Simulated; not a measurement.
# Na2Sn2F8, a composed functional: a self-consistent calculation at fixed positions

Program: an electronic-structure code (development build), plane waves with its own PAW datasets. The cell is a slab in vacuum. It was generated, and needn't be a real material.

## Input

Lengths are in Å, energies in eV and positions fractional. Keys for the starting density, mixing and convergence are left out.

```yaml
crystal:
  lattice:
    - [5.53787, 0.0, 0.0]
    - [0.118519, -8.213739, 0.0]
    - [0.0, 0.0, 15.119866]
  atoms:
    - { symbol: Na, position: [0.785731, 0.4742, 0.183788] }
    - { symbol: Na, position: [0.269117, 0.637345, 0.040299] }
    - { symbol: Sn, position: [0.741417, 0.879943, 0.148981] }
    - { symbol: Sn, position: [0.226889, 0.225548, 0.107048] }
    - { symbol: F, position: [0.492213, 0.738003, 0.157236] }
    - { symbol: F, position: [0.999202, 0.396494, 0.079454] }
    - { symbol: F, position: [0.50684, 0.353411, 0.076935] }
    - { symbol: F, position: [0.999994, 0.73222, 0.149188] }
    - { symbol: F, position: [0.942306, 0.041904, 0.122906] }
    - { symbol: F, position: [0.472788, 0.022552, 0.10088] }
    - { symbol: F, position: [0.730599, 0.812958, 0.013141] }
    - { symbol: F, position: [0.26508, 0.27676, 0.232234] }
kpoints:
  mp_grid: { grid: [3, 3, 1], shift: [0.5, 0.5, 0.0] }
magnetization:
  spin_polarized: false
scf:
  occupations: { method: fermi_dirac, width: 0.0252 }
  lower_state_search: "off"
hamiltonian:
  pseudopotentials: { kind: paw }
  xc: { exchange: { rpbe: 0.47, b88: 0.53 }, correlation: lyp }
basis:
  ecutwfc: 420
```

## Result

- Free energy: -21541.7055 eV per cell, -1795.1421 eV per atom (its zero depends on the PAW datasets)
- Energy extrapolated to zero smearing: -21541.7048 eV per cell
- Valence electrons: 102
- k-points at the start of the run: 5
- Spin: not polarised

Electrons near each atom are the smooth valence density's integral over a sphere (radii in Å: Na 1.40, Sn 1.40, F 0.96). The spheres may overlap, only waves up to 11 Å⁻¹ are summed, and the values aren't ionic charges.

| Atom | Electrons |
|---|---|
| Na 1 | 8.29 |
| Na 2 | 8.16 |
| Sn 3 | 13.43 |
| Sn 4 | 12.72 |
| F 5 | 6.80 |
| F 6 | 6.77 |
| F 7 | 6.73 |
| F 8 | 6.79 |
| F 9 | 6.82 |
| F 10 | 6.76 |
| F 11 | 6.68 |
| F 12 | 6.70 |

Long-wave Fourier components of the smooth valence density, as its integral over the cell times exp(-iG·r), in electrons:

| h k l | d, Å | Re | Im |
|---|---|---|---|
| 0 0 1 | 15.120 | 69.3 | -64.0 |
| 0 1 0 | 8.214 | 1.55 | 2.05 |
| 0 0 2 | 7.560 | 6.04 | -74.0 |
| 0 1 1 | 7.218 | 0.03 | 2.21 |
| 0 1 -1 | 7.218 | 3.58 | 5.54 |
| 0 1 2 | 5.562 | -0.20 | -1.43 |
| 0 1 -2 | 5.562 | -0.40 | 8.67 |
| 1 0 0 | 5.537 | 0.04 | 1.20 |
| 1 0 1 | 5.200 | 0.93 | -1.05 |
| 1 0 -1 | 5.200 | -2.46 | 1.99 |
| 0 0 3 | 5.040 | -30.2 | -38.9 |
| 1 1 0 | 4.622 | -25.3 | 5.70 |
| 1 -1 0 | 4.561 | 18.3 | 10.5 |
| 1 0 2 | 4.467 | -0.44 | -5.81 |

This state isn't known to be the ground state.
